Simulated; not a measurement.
# K2Sb2Ru2, r2SCAN: a self-consistent calculation at fixed positions

Program: an electronic-structure code (development build), plane waves with its own PAW datasets. The cell is a known structure type with other elements put in, at an estimated volume. It was generated, and needn't be a real material.

## Input

Lengths are in Å, energies in eV and positions fractional. Keys for the starting density, mixing and convergence are left out.

```yaml
crystal:
  lattice:
    - [4.575785, 0.0, 0.0]
    - [0.0, 4.575785, 0.0]
    - [0.0, 0.0, 8.027642]
  atoms:
    - { symbol: K, position: [0.0, 0.5, 0.656] }
    - { symbol: K, position: [0.5, 0.0, 0.344] }
    - { symbol: Sb, position: [0.0, 0.5, 0.196] }
    - { symbol: Sb, position: [0.5, 0.0, 0.804] }
    - { symbol: Ru, position: [0.0, 0.0, 0.0] }
    - { symbol: Ru, position: [0.5, 0.5, 0.0] }
kpoints:
  mp_grid: { grid: [4, 4, 3], shift: [0.5, 0.5, 0.5] }
magnetization:
  spin_polarized: false
scf:
  occupations: { method: fermi_dirac, width: 0.0908 }
  lower_state_search: "off"
hamiltonian:
  pseudopotentials: { kind: paw }
  xc: r2scan
basis:
  ecutwfc: 500
```

## Result

- Free energy: -27865.4767 eV per cell, -4644.2461 eV per atom (its zero depends on the PAW datasets)
- Energy extrapolated to zero smearing: -27865.4361 eV per cell
- Valence electrons: 80
- k-points at the start of the run: 6
- Spin: not polarised

Electrons near each atom are the smooth valence density's integral over a sphere (radii in Å: K 1.40, Sb 1.40, Ru 1.40). The spheres may overlap, only waves up to 11 Å⁻¹ are summed, and the values aren't ionic charges.

| Atom | Electrons |
|---|---|
| K 1 | 7.87 |
| K 2 | 7.87 |
| Sb 3 | 13.18 |
| Sb 4 | 13.18 |
| Ru 5 | 14.90 |
| Ru 6 | 14.90 |

Long-wave Fourier components of the smooth valence density, as its integral over the cell times exp(-iG·r), in electrons:

| h k l | d, Å | Re | Im |
|---|---|---|---|
| 0 0 1 | 8.028 | 30.0 | 0.00 |
| 0 0 2 | 4.014 | 1.91 | 0.00 |
| 0 1 1 | 3.975 | 0.00 | 10.2 |
| 0 1 -1 | 3.975 | 0.00 | -10.2 |
| 1 0 1 | 3.975 | 0.00 | -10.2 |
| 1 0 -1 | 3.975 | 0.00 | 10.2 |
| 1 1 0 | 3.236 | -9.07 | 0.00 |
| 1 -1 0 | 3.236 | -9.07 | 0.00 |
| 0 1 2 | 3.017 | 0.00 | 20.4 |
| 0 1 -2 | 3.017 | 0.00 | -20.4 |
| 1 0 2 | 3.017 | 0.00 | -20.4 |
| 1 0 -2 | 3.017 | 0.00 | 20.4 |
| 1 1 1 | 3.001 | 19.2 | 0.00 |
| 1 1 -1 | 3.001 | 19.2 | 0.00 |

This state isn't known to be the ground state.
